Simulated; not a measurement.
# S2TlRh2, BLYP with spin-orbit coupling: a self-consistent calculation at fixed positions

Program: an electronic-structure code (development build), plane waves with its own PAW datasets. The cell is a known structure type with other elements put in, then strained and with its atoms displaced. It was generated, and needn't be a real material.

## Input

Lengths are in Å, energies in eV and positions fractional. Keys for the starting density, mixing and convergence are left out.

```yaml
crystal:
  lattice:
    - [0.08062, 3.81608, -0.043101]
    - [3.952707, 0.08062, -0.070958]
    - [2.139061, 2.022695, -6.748183]
  atoms:
    - { symbol: S, position: [0.348597, 0.346244, 0.289447] }
    - { symbol: S, position: [0.635334, 0.641235, 0.713179] }
    - { symbol: Tl, position: [0.992291, 0.994761, 0.007258] }
    - { symbol: Rh, position: [0.745617, 0.257548, 0.495641], spin: 1, spin_axis: [0.29054, 0.27473, -0.91657] }
    - { symbol: Rh, position: [0.239953, 0.744058, 0.501138], spin: 1, spin_axis: [0.29054, 0.27473, -0.91657] }
kpoints:
  mp_grid: { grid: [5, 5, 3], shift: [0.5, 0.0, 0.0] }
magnetization:
  noncollinear: true
  spin_orbit: true
scf:
  occupations: { method: fermi_dirac }
hamiltonian:
  pseudopotentials: { kind: paw_fr }
  xc: blyp
basis:
  ecutwfc: 420
```

## Result

- Free energy: -26160.3391 eV per cell, -5232.0678 eV per atom (its zero depends on the PAW datasets)
- Energy extrapolated to zero smearing: -26160.2436 eV per cell
- Valence electrons: 59
- k-points at the start of the run: 75
- Spin: spinor wavefunctions, with every site's spin moment under 0.01 μB

Electrons near each atom are the smooth valence density's integral over a sphere (radii in Å: S 1.32, Tl 1.40, Rh 1.40). The spheres may overlap, only waves up to 11 Å⁻¹ are summed, and the values aren't ionic charges.

| Atom | Electrons |
|---|---|
| S 1 | 5.51 |
| S 2 | 5.46 |
| Tl 3 | 11.18 |
| Rh 4 | 16.43 |
| Rh 5 | 16.43 |

Long-wave Fourier components of the smooth valence density, as its integral over the cell times exp(-iG·r), in electrons:

| h k l | d, Å | Re | Im |
|---|---|---|---|
| 0 0 1 | 6.687 | -21.9 | -0.80 |
| 0 1 1 | 3.824 | 4.62 | -0.25 |
| 0 1 0 | 3.751 | 3.13 | 0.12 |
| 1 0 1 | 3.688 | 4.04 | -0.16 |
| 1 0 0 | 3.646 | 4.43 | 0.21 |
| 0 0 2 | 3.343 | 25.4 | -0.13 |
| 0 1 2 | 3.009 | 11.4 | -0.30 |
| 1 0 2 | 2.929 | 10.8 | -0.16 |
| 0 1 -1 | 2.905 | 12.4 | 0.71 |
| 1 0 -1 | 2.868 | 10.1 | 0.84 |
| 1 1 1 | 2.801 | -9.16 | -0.41 |
| 1 -1 0 | 2.688 | -9.05 | -0.84 |
| 1 1 2 | 2.622 | 23.9 | 1.02 |
| 1 1 0 | 2.546 | 23.1 | 1.11 |

This state isn't known to be the ground state.
